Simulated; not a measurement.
# C5POH9, PBE: a self-consistent calculation at fixed positions

Program: an electronic-structure code (development build), plane waves with its own PAW datasets. The system is an isolated atom, molecule or cluster in a periodic box.

## Input

Lengths are in Å, energies in eV and positions fractional. Keys for the starting density, mixing and convergence are left out.

```yaml
crystal:
  lattice:
    - [13.253119, 0.0, 0.0]
    - [0.0, 14.169016, 0.0]
    - [0.0, 0.0, 12.819715]
  atoms:
    - { symbol: C, position: [0.444150756, 0.451702, 0.43658424] }
    - { symbol: C, position: [0.547690802, 0.460160125, 0.487222791] }
    - { symbol: C, position: [0.593796864, 0.53677661, 0.504804965] }
    - { symbol: C, position: [0.579684783, 0.360057691, 0.50863659] }
    - { symbol: P, position: [0.334549957, 0.480298475, 0.498278584] }
    - { symbol: O, position: [0.342644012, 0.489763174, 0.633152057] }
    - { symbol: C, position: [0.542172918, 0.634020862, 0.464101464] }
    - { symbol: H, position: [0.442140488, 0.462018971, 0.345860283] }
    - { symbol: H, position: [0.665450043, 0.531165742, 0.544285609] }
    - { symbol: H, position: [0.577548515, 0.357808556, 0.59776681] }
    - { symbol: H, position: [0.664710779, 0.361102767, 0.495138544] }
    - { symbol: H, position: [0.548063663, 0.312924356, 0.469623448] }
    - { symbol: H, position: [0.411109596, 0.457562705, 0.654139717] }
    - { symbol: H, position: [0.577357307, 0.687075644, 0.521685542] }
    - { symbol: H, position: [0.468166989, 0.638152903, 0.477063446] }
    - { symbol: H, position: [0.568193951, 0.646126348, 0.399334663] }
kpoints:
  mp_grid: { grid: [1, 1, 1], shift: [0.0, 0.0, 0.0] }
magnetization:
  spin_polarized: false
scf:
  occupations: { method: fixed }
  lower_state_search: "off"
hamiltonian:
  pseudopotentials: { kind: paw }
  xc: pbe
basis:
  ecutwfc: 420
```

## Result

- Free energy: -2717.4821 eV per cell, -169.8426 eV per atom (its zero depends on the PAW datasets)
- Valence electrons: 40
- k-points at the start of the run: 1
- Spin: not polarised

Electrons near each atom are the smooth valence density's integral over a sphere (radii in Å: C 1.06, P 1.39, O 0.95, H 0.66). The spheres may overlap, only waves up to 11 Å⁻¹ are summed, and the values aren't ionic charges.

| Atom | Electrons |
|---|---|
| C 1 | 4.25 |
| C 2 | 4.82 |
| C 3 | 4.67 |
| C 4 | 4.73 |
| P 5 | 5.24 |
| O 6 | 5.76 |
| C 7 | 4.75 |
| H 8 | 0.76 |
| H 9 | 0.88 |
| H 10 | 0.81 |
| H 11 | 0.82 |
| H 12 | 1.10 |
| H 13 | 0.86 |
| H 14 | 0.81 |
| H 15 | 1.00 |
| H 16 | 1.13 |

Long-wave Fourier components of the smooth valence density, as its integral over the cell times exp(-iG·r), in electrons:

| h k l | d, Å | Re | Im |
|---|---|---|---|
| 0 1 0 | 14.169 | -33.1 | -2.54 |
| 1 0 0 | 13.253 | -30.5 | -2.05 |
| 0 0 1 | 12.820 | -35.2 | 2.01 |
| 1 1 0 | 9.679 | 24.2 | 5.40 |
| 1 -1 0 | 9.679 | 25.1 | 2.38 |
| 0 1 1 | 9.506 | 29.9 | -0.21 |
| 0 1 -1 | 9.506 | 27.6 | 4.51 |
| 1 0 1 | 9.214 | 30.3 | 0.10 |
| 1 0 -1 | 9.214 | 24.0 | -0.03 |
| 1 1 1 | 7.725 | -25.5 | -2.44 |
| 1 1 -1 | 7.725 | -17.5 | -3.68 |
| 1 -1 1 | 7.725 | -24.1 | -0.55 |
| 1 -1 -1 | 7.725 | -19.7 | -0.60 |
| 0 2 0 | 7.085 | 18.3 | 4.31 |

This state isn't known to be the ground state.
